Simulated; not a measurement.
# Ir4B4Cu4, r2SCAN: a self-consistent calculation at fixed positions

Program: an electronic-structure code (development build), plane waves with its own PAW datasets. The cell is strained, with displaced atoms. It was generated, and needn't be a real material.

## Input

Lengths are in Å, energies in eV and positions fractional. Keys for the starting density, mixing and convergence are left out.

```yaml
crystal:
  lattice:
    - [-0.066475, 4.407631, 3.276086]
    - [0.024413, -4.426888, 3.302012]
    - [5.074138, -0.042246, -3.321369]
  atoms:
    - { symbol: Ir, position: [0.679431, 0.648148, 0.287847] }
    - { symbol: Ir, position: [0.353279, 0.412566, 0.751117] }
    - { symbol: Ir, position: [0.086422, 0.514177, 0.191434] }
    - { symbol: Ir, position: [0.35168, 0.850716, 0.775078] }
    - { symbol: B, position: [0.712468, 0.343886, 0.948814] }
    - { symbol: B, position: [0.349752, 0.742324, 0.02057] }
    - { symbol: B, position: [0.432484, 0.589375, 0.537088] }
    - { symbol: B, position: [0.054483, 0.961612, 0.496216] }
    - { symbol: Cu, position: [0.840257, 0.525682, 0.716922] }
    - { symbol: Cu, position: [0.842091, 0.145061, 0.272255] }
    - { symbol: Cu, position: [0.901504, 0.081891, 0.790928] }
    - { symbol: Cu, position: [0.335898, 0.159125, 0.263709] }
kpoints:
  mp_grid: { grid: [4, 4, 4], shift: [0.5, 0.0, 0.5] }
magnetization:
  spin_polarized: false
scf:
  occupations: { method: fermi_dirac }
  lower_state_search: "off"
hamiltonian:
  pseudopotentials: { kind: paw }
  xc: r2scan
basis:
  ecutwfc: 500
```

## Result

- Free energy: -74943.5014 eV per cell, -6245.2918 eV per atom (its zero depends on the PAW datasets)
- Energy extrapolated to zero smearing: -74943.4556 eV per cell
- Valence electrons: 156
- k-points at the start of the run: 32
- Spin: not polarised

Electrons near each atom are the smooth valence density's integral over a sphere (radii in Å: Ir 1.40, B 1.15, Cu 1.40). The spheres may overlap, only waves up to 11 Å⁻¹ are summed, and the values aren't ionic charges.

| Atom | Electrons |
|---|---|
| Ir 1 | 16.33 |
| Ir 2 | 16.71 |
| Ir 3 | 16.58 |
| Ir 4 | 16.74 |
| B 5 | 3.56 |
| B 6 | 3.70 |
| B 7 | 3.53 |
| B 8 | 3.20 |
| Cu 9 | 18.66 |
| Cu 10 | 18.72 |
| Cu 11 | 18.74 |
| Cu 12 | 18.52 |

Long-wave Fourier components of the smooth valence density, as its integral over the cell times exp(-iG·r), in electrons:

| h k l | d, Å | Re | Im |
|---|---|---|---|
| 0 0 1 | 5.052 | 0.92 | 1.30 |
| 1 0 -1 | 4.710 | 1.17 | -6.33 |
| 0 1 0 | 4.691 | -8.60 | -15.2 |
| 0 1 -1 | 4.683 | 15.0 | 4.23 |
| 1 0 0 | 4.623 | 11.2 | 6.12 |
| 1 -1 0 | 4.417 | 2.41 | 9.07 |
| 1 -1 -1 | 3.360 | -8.83 | 10.7 |
| 1 -1 1 | 3.292 | -9.58 | 3.94 |
| 1 1 -1 | 3.289 | -3.22 | -18.4 |
| 1 0 -2 | 2.866 | -3.07 | -2.59 |
| 0 1 1 | 2.844 | -10.7 | -7.58 |
| 0 1 -2 | 2.839 | -5.02 | -2.79 |
| 1 0 1 | 2.808 | 1.03 | -1.83 |
| 1 1 -2 | 2.773 | 1.80 | -7.09 |

This state isn't known to be the ground state.
